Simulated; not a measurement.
# CuF, a composed functional: a self-consistent calculation at fixed positions

Program: an electronic-structure code (development build), plane waves with its own PAW datasets. The cell is strained, with displaced atoms. It was generated, and needn't be a real material.

## Input

Lengths are in Å, energies in eV and positions fractional. Keys for the starting density, mixing and convergence are left out.

```yaml
crystal:
  lattice:
    - [0.051489, 2.162657, 2.100917]
    - [2.172525, -0.050382, 2.202789]
    - [2.059585, 2.151588, 0.062558]
  atoms:
    - { symbol: Cu, position: [0.940276, 0.061827, 0.992404], spin: 1.0 }
    - { symbol: F, position: [0.250555, 0.255159, 0.198361] }
kpoints:
  mp_grid: { grid: [5, 4, 5], shift: [0, 0, 0] }
magnetization:
  spin_polarized: true
scf:
  occupations: { method: fermi_dirac, width: 0.0677 }
hamiltonian:
  pseudopotentials: { kind: paw }
  xc: { preset: r2scan0, exx: 0.334 }
basis:
  ecutwfc: 500
```

## Result

The hybrid ran on the mesh above. Its free energy and density were then corrected to a 7×7×7 mesh, by adding the change that an r2SCAN run showed between the two meshes.

- Free energy: -7435.5755 eV per cell, -3717.7877 eV per atom (its zero depends on the PAW datasets)
- Valence electrons: 26
- k-points at the start of the run: 51
- Spin: collinear, with every site's spin moment under 0.01 μB

Electrons near each atom are the smooth valence density's integral over a sphere (radii in Å: Cu 1.40, F 0.96). The spheres may overlap, only waves up to 11 Å⁻¹ are summed, and the values aren't ionic charges.

| Atom | Electrons |
|---|---|
| Cu 1 | 20.22 |
| F 2 | 7.02 |

Long-wave Fourier components of the smooth valence density, as its integral over the cell times exp(-iG·r), in electrons:

| h k l | d, Å | Re | Im |
|---|---|---|---|
| 0 1 0 | 2.563 | 12.4 | -10.1 |
| 1 1 1 | 2.485 | 12.0 | 5.12 |
| 1 0 0 | 2.401 | 12.3 | 0.11 |
| 0 0 1 | 2.384 | 14.6 | -3.86 |
| 1 0 1 | 2.181 | 7.13 | 3.69 |
| 1 1 0 | 2.115 | 7.85 | 0.00 |
| 0 1 1 | 2.085 | 7.24 | -5.23 |
| 1 2 1 | 1.546 | 11.3 | -2.44 |
| 0 1 -1 | 1.531 | 10.7 | -4.76 |
| 1 -1 0 | 1.528 | 9.28 | 6.31 |
| 2 1 1 | 1.506 | 10.8 | 4.32 |
| 1 1 2 | 1.487 | 10.8 | 2.24 |
| 1 0 -1 | 1.431 | 10.2 | 1.87 |
| 1 -1 1 | 1.333 | 5.92 | 3.42 |

This state isn't known to be the ground state.
